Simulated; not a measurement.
# Al6P4, a composed functional: a self-consistent calculation at fixed positions

Program: an electronic-structure code (development build), plane waves with its own PAW datasets. The cell is a known structure type with other elements put in, at an estimated volume. It was generated, and needn't be a real material.

## Input

Lengths are in Å, energies in eV and positions fractional. Keys for the starting density, mixing and convergence are left out.

```yaml
crystal:
  lattice:
    - [5.860307, 0.0, 0.0]
    - [0.0, 5.860307, 0.0]
    - [0.0, 0.0, 5.860307]
  atoms:
    - { symbol: Al, position: [0.0, 0.5, 0.5] }
    - { symbol: Al, position: [0.0, 0.5, 0.0] }
    - { symbol: Al, position: [0.5, 0.0, 0.5] }
    - { symbol: Al, position: [0.0, 0.0, 0.5] }
    - { symbol: Al, position: [0.5, 0.0, 0.0] }
    - { symbol: Al, position: [0.5, 0.5, 0.0] }
    - { symbol: P, position: [0.25, 0.25, 0.25] }
    - { symbol: P, position: [0.25, 0.75, 0.75] }
    - { symbol: P, position: [0.75, 0.75, 0.25] }
    - { symbol: P, position: [0.75, 0.25, 0.75] }
kpoints:
  mp_grid: { grid: [3, 3, 3], shift: [0.0, 0.0, 0.0] }
magnetization:
  spin_polarized: false
scf:
  occupations: { method: fermi_dirac }
  lower_state_search: "off"
hamiltonian:
  pseudopotentials: { kind: paw }
  xc: { exchange: r2scan, correlation: pbe }
basis:
  ecutwfc: 500
```

## Result

- Free energy: -6278.2967 eV per cell, -627.8297 eV per atom (its zero depends on the PAW datasets)
- Energy extrapolated to zero smearing: -6278.2130 eV per cell
- Valence electrons: 38
- k-points at the start of the run: 4
- Spin: not polarised

Electrons near each atom are the smooth valence density's integral over a sphere (radii in Å: Al 1.40, P 1.39). The spheres may overlap, only waves up to 11 Å⁻¹ are summed, and the values aren't ionic charges.

| Atom | Electrons |
|---|---|
| Al 1 | 2.08 |
| Al 2 | 2.08 |
| Al 3 | 2.08 |
| Al 4 | 2.08 |
| Al 5 | 2.08 |
| Al 6 | 2.08 |
| P 7 | 4.66 |
| P 8 | 4.66 |
| P 9 | 4.66 |
| P 10 | 4.66 |

Long-wave Fourier components of the smooth valence density, as its integral over the cell times exp(-iG·r), in electrons:

| h k l | d, Å | Re | Im |
|---|---|---|---|
| 0 1 1 | 4.144 | -2.29 | 0.00 |
| 0 1 -1 | 4.144 | -2.29 | 0.00 |
| 1 0 1 | 4.144 | -2.29 | 0.00 |
| 1 0 -1 | 4.144 | -2.29 | 0.00 |
| 1 1 0 | 4.144 | -2.29 | 0.00 |
| 1 -1 0 | 4.144 | -2.29 | 0.00 |
| 1 1 1 | 3.383 | 0.00 | 9.14 |
| 1 1 -1 | 3.383 | 0.00 | -9.14 |
| 1 -1 1 | 3.383 | 0.00 | -9.14 |
| 1 -1 -1 | 3.383 | 0.00 | 9.14 |
| 0 0 2 | 2.930 | -4.21 | 0.00 |
| 0 2 0 | 2.930 | -4.21 | 0.00 |
| 2 0 0 | 2.930 | -4.21 | 0.00 |
| 1 2 1 | 2.393 | 0.07 | 0.00 |

This state isn't known to be the ground state.
